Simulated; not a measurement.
# Ag2Sr2P2, PBE: a self-consistent calculation at fixed positions

Program: an electronic-structure code (development build), plane waves with its own PAW datasets. The cell is a known structure type with other elements put in, at an estimated volume. It was generated, and needn't be a real material.

## Input

Lengths are in Å, energies in eV and positions fractional. Keys for the starting density, mixing and convergence are left out.

```yaml
crystal:
  lattice:
    - [2.247486, 3.892759, 0.0]
    - [-2.247486, 3.892759, 0.0]
    - [0.0, 0.0, 8.366496]
  atoms:
    - { symbol: Ag, position: [0.0, 0.0, 0.0] }
    - { symbol: Ag, position: [0.0, 0.0, 0.5] }
    - { symbol: Sr, position: [0.3333, 0.3334, 0.25] }
    - { symbol: Sr, position: [0.6666, 0.6667, 0.75] }
    - { symbol: P, position: [0.3333, 0.3334, 0.75] }
    - { symbol: P, position: [0.6666, 0.6667, 0.25] }
kpoints:
  mp_grid: { grid: [5, 5, 2], shift: [0.0, 0.0, 0.5] }
magnetization:
  spin_polarized: false
scf:
  occupations: { method: methfessel_paxton, width: 0.2065 }
  lower_state_search: "off"
hamiltonian:
  pseudopotentials: { kind: paw }
  xc: pbe
basis:
  ecutwfc: 420
```

## Result

- Free energy: -23780.1278 eV per cell, -3963.3546 eV per atom (its zero depends on the PAW datasets)
- Energy extrapolated to zero smearing: -23780.1308 eV per cell
- Valence electrons: 68
- k-points at the start of the run: 9
- Spin: not polarised

Electrons near each atom are the smooth valence density's integral over a sphere (radii in Å: Ag 1.40, Sr 1.40, P 1.39). The spheres may overlap, only waves up to 11 Å⁻¹ are summed, and the values aren't ionic charges.

| Atom | Electrons |
|---|---|
| Ag 1 | 17.88 |
| Ag 2 | 17.88 |
| Sr 3 | 8.32 |
| Sr 4 | 8.32 |
| P 5 | 4.48 |
| P 6 | 4.48 |

Long-wave Fourier components of the smooth valence density, as its integral over the cell times exp(-iG·r), in electrons:

| h k l | d, Å | Re | Im |
|---|---|---|---|
| 0 0 2 | 4.183 | 11.2 | 0.00 |
| 0 1 0 | 3.893 | 20.7 | 0.00 |
| 1 0 0 | 3.893 | 20.7 | 0.00 |
| 1 1 0 | 3.893 | 20.7 | 0.00 |
| 0 1 1 | 3.529 | -5.26 | 0.00 |
| 0 1 -1 | 3.529 | 5.26 | 0.00 |
| 1 0 1 | 3.529 | -5.26 | 0.00 |
| 1 0 -1 | 3.529 | 5.26 | 0.00 |
| 1 1 1 | 3.529 | 5.26 | 0.00 |
| 1 1 -1 | 3.529 | -5.26 | 0.00 |
| 0 1 2 | 2.850 | 30.3 | 0.00 |
| 0 1 -2 | 2.850 | 30.3 | 0.00 |
| 1 0 2 | 2.850 | 30.3 | 0.00 |
| 1 0 -2 | 2.850 | 30.3 | 0.00 |

This state isn't known to be the ground state.
